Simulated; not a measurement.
# Ag2Sn4, PBE: a self-consistent calculation at fixed positions

Program: an electronic-structure code (development build), plane waves with its own PAW datasets. The cell is a known structure type with other elements put in, then strained and with its atoms displaced. It was generated, and needn't be a real material.

## Input

Lengths are in Å, energies in eV and positions fractional. Keys for the starting density, mixing and convergence are left out.

```yaml
crystal:
  lattice:
    - [-0.004936, 3.966071, 3.956035]
    - [3.958693, -0.000738, 3.951836]
    - [3.957612, 3.960793, 0.000343]
  atoms:
    - { symbol: Ag, position: [0.999557, 0.997374, 0.997346] }
    - { symbol: Ag, position: [0.255447, 0.254805, 0.246552] }
    - { symbol: Sn, position: [0.61853, 0.635272, 0.620126] }
    - { symbol: Sn, position: [0.12833, 0.622809, 0.615089] }
    - { symbol: Sn, position: [0.629808, 0.623158, 0.121664] }
    - { symbol: Sn, position: [0.617938, 0.120456, 0.641206] }
kpoints:
  mp_grid: { grid: [4, 4, 4], shift: [0.5, 0.0, 0.0] }
magnetization:
  spin_polarized: false
scf:
  occupations: { method: fermi_dirac }
  lower_state_search: "off"
hamiltonian:
  pseudopotentials: { kind: paw }
  xc: pbe
basis:
  ecutwfc: 420
```

## Result

- Free energy: -39273.3380 eV per cell, -6545.5563 eV per atom (its zero depends on the PAW datasets)
- Energy extrapolated to zero smearing: -39273.2762 eV per cell
- Valence electrons: 94
- k-points at the start of the run: 32
- Spin: not polarised

Electrons near each atom are the smooth valence density's integral over a sphere (radii in Å: Ag 1.40, Sn 1.40). The spheres may overlap, only waves up to 11 Å⁻¹ are summed, and the values aren't ionic charges.

| Atom | Electrons |
|---|---|
| Ag 1 | 17.95 |
| Ag 2 | 17.95 |
| Sn 3 | 12.51 |
| Sn 4 | 12.54 |
| Sn 5 | 12.51 |
| Sn 6 | 12.51 |

Long-wave Fourier components of the smooth valence density, as its integral over the cell times exp(-iG·r), in electrons:

| h k l | d, Å | Re | Im |
|---|---|---|---|
| 1 0 0 | 4.577 | -0.51 | -1.12 |
| 0 1 0 | 4.571 | 0.58 | 0.24 |
| 1 1 1 | 4.570 | 1.37 | 0.93 |
| 0 0 1 | 4.569 | 1.15 | -0.09 |
| 1 0 1 | 3.964 | -0.18 | 0.53 |
| 0 1 1 | 3.961 | 0.81 | 0.61 |
| 1 1 0 | 3.954 | -1.05 | 1.24 |
| 1 -1 0 | 2.804 | 24.0 | 0.42 |
| 2 1 1 | 2.801 | 24.0 | -1.18 |
| 1 1 2 | 2.800 | 23.9 | -0.19 |
| 1 0 -1 | 2.800 | 23.9 | 1.38 |
| 0 1 -1 | 2.798 | 24.0 | -2.64 |
| 1 2 1 | 2.797 | 23.9 | 0.83 |
| 2 0 1 | 2.392 | 19.3 | 20.4 |

This state isn't known to be the ground state.
